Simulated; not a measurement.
# SnMn3N, PBE +U with spin-orbit coupling: a self-consistent calculation at fixed positions

Program: an electronic-structure code (development build), plane waves with its own PAW datasets. The cell is a known structure type with other elements put in, then strained and with its atoms displaced. It was generated, and needn't be a real material.

## Input

Lengths are in Å, energies in eV and positions fractional. Keys for the starting density, mixing and convergence are left out.

```yaml
crystal:
  lattice:
    - [4.022178, 0.097303, 0.029304]
    - [0.097303, 3.915448, 0.024619]
    - [0.029304, 0.024619, 4.088819]
  atoms:
    - { symbol: Sn, position: [0.047998, 0.991992, 0.005173] }
    - { symbol: Mn, position: [0.991847, 0.503177, 0.48487], spin: 4.5, spin_axis: [0.00717, 0.00602, 0.99996] }
    - { symbol: Mn, position: [0.445787, 0.986843, 0.488144], spin: 4.5, spin_axis: [0.00717, 0.00602, 0.99996] }
    - { symbol: Mn, position: [0.51455, 0.528863, 0.013245], spin: 4.5, spin_axis: [0.00717, 0.00602, 0.99996] }
    - { symbol: "N", position: [0.508348, 0.487728, 0.519448] }
kpoints:
  mp_grid: { grid: [5, 5, 5], shift: [0.5, 0.5, 0.0] }
magnetization:
  noncollinear: true
  spin_orbit: true
scf:
  occupations: { method: fermi_dirac }
hamiltonian:
  pseudopotentials: { kind: paw_fr }
  xc: pbe
  hubbard:
    projectors: all-electron-ortho-atomic
    sites: [{ species: Mn, l: d, u_eff: 5.29 }]
basis:
  ecutwfc: 420
```

## Result

- Free energy: -18099.2702 eV per cell, -3619.8540 eV per atom (its zero depends on the PAW datasets)
- Energy extrapolated to zero smearing: -18099.2424 eV per cell
- Valence electrons: 64
- k-points at the start of the run: 125
- Spin: spinor wavefunctions
- Total spin moment of the cell: about (0.4, -0.1, 0.1) μB

Electrons near each atom are the smooth valence density's integral over a sphere (radii in Å: Sn 1.40, Mn 1.40, N 1.02). The spheres may overlap, only waves up to 11 Å⁻¹ are summed, and the values aren't ionic charges. The spin moments are the program's own, under a smooth weight round each atom that overlaps its neighbours', so an atom can show some of a neighbour's spin and they needn't add up to the total.

| Atom | Electrons | Spin moment (x, y, z), μB |
|---|---|---|
| Sn 1 | 12.75 | -0.01, 0.00, -0.01 |
| Mn 2 | 14.71 | 3.69, -0.30, -0.90 |
| Mn 3 | 14.88 | -2.49, 0.59, -2.73 |
| Mn 4 | 14.67 | -0.84, -0.35, 3.69 |
| N 5 | 5.16 | 0.01, 0.01, -0.06 |

Eigenvalues of the Hubbard occupation matrices (spin and orbital together):

- Mn 2 3d: 0.07 0.09 0.10 0.15 0.22 0.92 0.98 0.98 0.98 0.98
- Mn 3 3d: 0.08 0.09 0.10 0.15 0.24 0.91 0.97 0.98 0.98 0.98
- Mn 4 3d: 0.07 0.08 0.09 0.17 0.23 0.92 0.98 0.98 0.98 0.99

Long-wave Fourier components of the smooth valence density, as its integral over the cell times exp(-iG·r), in electrons:

| h k l | d, Å | Re | Im |
|---|---|---|---|
| 0 0 1 | 4.088 | -5.81 | -2.89 |
| 1 0 0 | 4.018 | -5.61 | -5.11 |
| 0 1 0 | 3.912 | -5.69 | 3.55 |
| 1 0 1 | 2.886 | 0.05 | 1.19 |
| 1 1 0 | 2.874 | 1.42 | -9.10 |
| 1 0 -1 | 2.846 | 0.47 | 1.33 |
| 0 1 1 | 2.843 | 1.54 | 1.81 |
| 0 1 -1 | 2.810 | 0.92 | 1.06 |
| 1 -1 0 | 2.737 | 0.74 | -5.33 |
| 1 1 1 | 2.372 | 28.1 | 0.72 |
| 1 1 -1 | 2.331 | 28.8 | -0.99 |
| 1 -1 1 | 2.276 | 28.0 | 2.61 |
| 1 -1 -1 | 2.273 | 28.3 | 0.92 |
| 0 0 2 | 2.044 | 30.2 | 0.43 |

This state isn't known to be the ground state.
